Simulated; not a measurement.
# OH2, BLYP: a self-consistent calculation at fixed positions

Program: an electronic-structure code (development build), plane waves with its own PAW datasets. The system is an isolated atom, molecule or cluster in a periodic box.

## Input

Lengths are in Å, energies in eV and positions fractional. Keys for the starting density, mixing and convergence are left out.

```yaml
crystal:
  lattice:
    - [10.996903, 0.0, 0.0]
    - [0.0, 11.234198, 0.0]
    - [0.0, 0.0, 11.684757]
  atoms:
    - { symbol: O, position: [0.524522257, 0.510848116, 0.509088958] }
    - { symbol: H, position: [0.475477743, 0.465434433, 0.552512504] }
    - { symbol: H, position: [0.492004856, 0.534565567, 0.447487496] }
kpoints:
  mp_grid: { grid: [1, 1, 1], shift: [0.0, 0.0, 0.0] }
magnetization:
  spin_polarized: false
scf:
  occupations: { method: fixed }
  lower_state_search: "off"
hamiltonian:
  pseudopotentials: { kind: paw }
  xc: blyp
basis:
  ecutwfc: 420
```

## Result

- Free energy: -600.5052 eV per cell, -200.1684 eV per atom (its zero depends on the PAW datasets)
- Valence electrons: 8
- k-points at the start of the run: 1
- Spin: not polarised

Electrons near each atom are the smooth valence density's integral over a sphere (radii in Å: O 0.95, H 0.66). The spheres may overlap, only waves up to 11 Å⁻¹ are summed, and the values aren't ionic charges.

| Atom | Electrons |
|---|---|
| O 1 | 6.14 |
| H 2 | 1.24 |
| H 3 | 1.43 |

Long-wave Fourier components of the smooth valence density, as its integral over the cell times exp(-iG·r), in electrons:

| h k l | d, Å | Re | Im |
|---|---|---|---|
| 0 0 1 | 11.685 | -7.73 | 0.38 |
| 0 1 0 | 11.234 | -7.73 | 0.44 |
| 1 0 0 | 10.997 | -7.68 | 0.87 |
| 0 1 1 | 8.098 | 7.49 | -0.79 |
| 0 1 -1 | 8.098 | 7.44 | -0.07 |
| 1 0 1 | 8.008 | 7.38 | -1.21 |
| 1 0 -1 | 8.008 | 7.45 | -0.49 |
| 1 1 0 | 7.859 | 7.34 | -1.27 |
| 1 -1 0 | 7.859 | 7.49 | -0.42 |
| 1 1 1 | 6.521 | -7.09 | 1.57 |
| 1 1 -1 | 6.521 | -7.11 | 0.91 |
| 1 -1 1 | 6.521 | -7.17 | 0.77 |
| 1 -1 -1 | 6.521 | -7.30 | 0.06 |
| 0 0 2 | 5.842 | 6.97 | -0.69 |

This state isn't known to be the ground state.
